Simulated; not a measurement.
# ScO2Cu, r2SCANh: a self-consistent calculation at fixed positions

Program: an electronic-structure code (development build), plane waves with its own PAW datasets. The cell is strained, with displaced atoms. It was generated, and needn't be a real material.

## Input

Lengths are in Å, energies in eV and positions fractional. Keys for the starting density, mixing and convergence are left out.

```yaml
crystal:
  lattice:
    - [1.616547, 2.767154, 0.029325]
    - [-1.668816, 2.797331, -0.031135]
    - [-1.544287, 0.940648, 5.678371]
  atoms:
    - { symbol: Sc, position: [0.431324, 0.998064, 0.497286] }
    - { symbol: O, position: [0.144241, 0.785877, 0.333429] }
    - { symbol: O, position: [0.972296, 0.170779, 0.721626] }
    - { symbol: Cu, position: [0.956212, 0.905938, 0.043466], spin: 1.0 }
kpoints:
  mp_grid: { grid: [4, 4, 2], shift: [0, 0, 0] }
magnetization:
  spin_polarized: true
scf:
  occupations: { method: fermi_dirac }
hamiltonian:
  pseudopotentials: { kind: paw }
  xc: r2scanh
basis:
  ecutwfc: 500
```

## Result

The hybrid ran on the mesh above. Its free energy and density were then corrected to a 6×7×3 mesh, by adding the change that an r2SCAN run showed between the two meshes.

- Free energy: -9911.3564 eV per cell, -2477.8391 eV per atom (its zero depends on the PAW datasets)
- Valence electrons: 42
- k-points at the start of the run: 20
- Spin: collinear, with every site's spin moment under 0.01 μB

Electrons near each atom are the smooth valence density's integral over a sphere (radii in Å: Sc 1.40, O 0.95, Cu 1.40). The spheres may overlap, only waves up to 11 Å⁻¹ are summed, and the values aren't ionic charges.

| Atom | Electrons |
|---|---|
| Sc 1 | 10.27 |
| O 2 | 5.93 |
| O 3 | 5.72 |
| Cu 4 | 19.18 |

Long-wave Fourier components of the smooth valence density, as its integral over the cell times exp(-iG·r), in electrons:

| h k l | d, Å | Re | Im |
|---|---|---|---|
| 0 0 1 | 5.706 | 3.99 | -4.11 |
| 0 0 2 | 2.853 | 11.9 | -4.99 |
| 0 1 1 | 2.797 | 14.0 | 3.96 |
| 1 0 0 | 2.782 | 15.1 | -1.36 |
| 1 1 0 | 2.746 | 10.3 | 6.59 |
| 0 1 0 | 2.731 | 20.3 | 8.25 |
| 1 1 1 | 2.646 | 18.7 | 9.09 |
| 1 0 -1 | 2.641 | 18.3 | 9.10 |
| 1 0 1 | 2.381 | 12.5 | 5.24 |
| 0 1 2 | 2.338 | 11.4 | 2.11 |
| 1 1 -1 | 2.333 | 3.55 | 14.0 |
| 0 1 -1 | 2.226 | -3.43 | 7.35 |
| 1 1 2 | 2.159 | 1.89 | 5.45 |
| 1 0 -2 | 2.137 | -2.51 | 7.32 |

This state isn't known to be the ground state.
